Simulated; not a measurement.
# Ca8As4, PBE: a self-consistent calculation at fixed positions

Program: an electronic-structure code (development build), plane waves with its own PAW datasets. The cell is a slab in vacuum. It was generated, and needn't be a real material.

## Input

Lengths are in Å, energies in eV and positions fractional. Keys for the starting density, mixing and convergence are left out.

```yaml
crystal:
  lattice:
    - [4.519552, 0.0, 0.0]
    - [2.375609, -7.846464, 0.0]
    - [0.0, 0.0, 18.469417]
  atoms:
    - { symbol: Ca, position: [0.475906, 0.007018, 0.013349] }
    - { symbol: Ca, position: [0.439762, 0.161668, 0.250315] }
    - { symbol: Ca, position: [0.961907, 0.084175, 0.131912] }
    - { symbol: Ca, position: [0.890158, 0.239993, 0.361485] }
    - { symbol: Ca, position: [0.295601, 0.394663, 0.096853] }
    - { symbol: Ca, position: [0.258371, 0.545657, 0.32731] }
    - { symbol: Ca, position: [0.592857, 0.781085, 0.173278] }
    - { symbol: Ca, position: [0.567362, 0.921033, 0.399199] }
    - { symbol: As, position: [0.088943, 0.753546, 0.051326] }
    - { symbol: As, position: [0.027342, 0.918059, 0.287181] }
    - { symbol: As, position: [0.840126, 0.422548, 0.213118] }
    - { symbol: As, position: [0.690553, 0.548405, 0.439865] }
kpoints:
  mp_grid: { grid: [4, 3, 1], shift: [0.5, 0.5, 0.0] }
magnetization:
  spin_polarized: false
scf:
  occupations: { method: fermi_dirac }
  lower_state_search: "off"
hamiltonian:
  pseudopotentials: { kind: paw }
  xc: pbe
basis:
  ecutwfc: 420
```

## Result

- Free energy: -33964.8243 eV per cell, -2830.4020 eV per atom (its zero depends on the PAW datasets)
- Energy extrapolated to zero smearing: -33964.6897 eV per cell
- Valence electrons: 140
- k-points at the start of the run: 6
- Spin: not polarised

Electrons near each atom are the smooth valence density's integral over a sphere (radii in Å: Ca 1.40, As 1.40). The spheres may overlap, only waves up to 11 Å⁻¹ are summed, and the values aren't ionic charges.

| Atom | Electrons |
|---|---|
| Ca 1 | 8.42 |
| Ca 2 | 8.62 |
| Ca 3 | 8.59 |
| Ca 4 | 8.58 |
| Ca 5 | 8.44 |
| Ca 6 | 8.46 |
| Ca 7 | 8.44 |
| Ca 8 | 8.41 |
| As 9 | 14.00 |
| As 10 | 14.16 |
| As 11 | 14.12 |
| As 12 | 13.91 |

Long-wave Fourier components of the smooth valence density, as its integral over the cell times exp(-iG·r), in electrons:

| h k l | d, Å | Re | Im |
|---|---|---|---|
| 0 0 1 | 18.469 | 10.4 | -93.0 |
| 0 0 2 | 9.235 | -10.7 | -0.35 |
| 0 1 0 | 7.846 | 2.03 | 7.46 |
| 0 1 1 | 7.222 | 11.6 | 2.56 |
| 0 1 -1 | 7.222 | 15.6 | 4.82 |
| 0 0 3 | 6.157 | 11.4 | -19.8 |
| 0 1 2 | 5.979 | -3.13 | 14.0 |
| 0 1 -2 | 5.979 | -2.46 | 17.1 |
| 0 1 3 | 4.843 | 29.2 | 14.0 |
| 0 1 -3 | 4.843 | 5.73 | -0.36 |
| 0 0 4 | 4.617 | 2.00 | -4.23 |
| 1 1 0 | 4.360 | 4.72 | -6.04 |
| 1 0 0 | 4.326 | 8.57 | 8.60 |
| 1 1 1 | 4.243 | -8.07 | 11.9 |

This state isn't known to be the ground state.
